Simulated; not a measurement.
# HoSi2Pt2, r2SCAN +U with spin-orbit coupling: a self-consistent calculation at fixed positions

Program: an electronic-structure code (development build), plane waves with its own PAW datasets. The cell matches entry 1538214 of the Crystallography Open Database, at 0.974 times its volume per atom.

## Input

Lengths are in Å, energies in eV and positions fractional. Keys for the starting density, mixing and convergence are left out.

```yaml
crystal:
  lattice:
    - [0.0, 4.108492, 0.0]
    - [4.108492, 0.0, 0.0]
    - [2.054246, 2.054246, -4.869636]
  atoms:
    - { symbol: Ho, position: [0.0, 0.0, 0.0] }
    - { symbol: Si, position: [0.375, 0.375, 0.25] }
    - { symbol: Si, position: [0.625, 0.625, 0.75] }
    - { symbol: Pt, position: [0.75, 0.25, 0.5] }
    - { symbol: Pt, position: [0.25, 0.75, 0.5] }
kpoints:
  mp_grid: { grid: [5, 5, 4], shift: [0.0, 0.0, 0.0] }
magnetization:
  noncollinear: true
  spin_orbit: true
scf:
  occupations: { method: cold, width: 0.0478 }
hamiltonian:
  pseudopotentials: { kind: paw_fr }
  xc: r2scan
  hubbard:
    projectors: all-electron-ortho-atomic
    sites: [{ species: Ho, l: f, u_eff: 2.84 }]
basis:
  ecutwfc: 500
```

## Result

- Free energy: -37612.9098 eV per cell, -7522.5820 eV per atom (its zero depends on the PAW datasets)
- Energy extrapolated to zero smearing: -37612.9099 eV per cell
- Valence electrons: 65
- k-points at the start of the run: 33
- Spin: spinor wavefunctions, with every site's spin moment under 0.01 μB

Electrons near each atom are the smooth valence density's integral over a sphere (radii in Å: Ho 1.40, Si 1.40, Pt 1.40). The spheres may overlap, only waves up to 11 Å⁻¹ are summed, and the values aren't ionic charges.

| Atom | Electrons |
|---|---|
| Ho 1 | 18.85 |
| Si 2 | 4.04 |
| Si 3 | 4.04 |
| Pt 4 | 17.42 |
| Pt 5 | 17.42 |

Eigenvalues of the Hubbard occupation matrices (spin and orbital together):

- Ho 1 4f: 0.03 0.03 0.17 0.17 1.00 1.00 1.00 1.00 1.00 1.00 1.00 1.00 1.00 1.00

Long-wave Fourier components of the smooth valence density, as its integral over the cell times exp(-iG·r), in electrons:

| h k l | d, Å | Re | Im |
|---|---|---|---|
| 0 0 1 | 4.870 | -12.1 | 0.00 |
| 0 1 0 | 3.785 | 12.9 | 0.00 |
| 0 1 1 | 3.785 | 12.9 | 0.00 |
| 1 0 0 | 3.785 | 12.9 | 0.00 |
| 1 0 1 | 3.785 | 12.9 | 0.00 |
| 1 1 1 | 2.905 | -6.05 | 0.00 |
| 1 -1 0 | 2.905 | -6.04 | 0.00 |
| 0 1 2 | 2.547 | 12.7 | 0.00 |
| 0 1 -1 | 2.547 | 12.7 | 0.00 |
| 1 0 2 | 2.547 | 12.7 | 0.00 |
| 1 0 -1 | 2.547 | 12.7 | 0.00 |
| 1 1 0 | 2.495 | 29.5 | 0.00 |
| 1 1 2 | 2.495 | 29.5 | 0.00 |
| 1 -1 1 | 2.495 | 29.5 | 0.00 |

A later search on this cell and these settings reached a lower state, so the state above isn't the ground state. An open f shell has many self-consistent states, and a run often ends in a higher one.
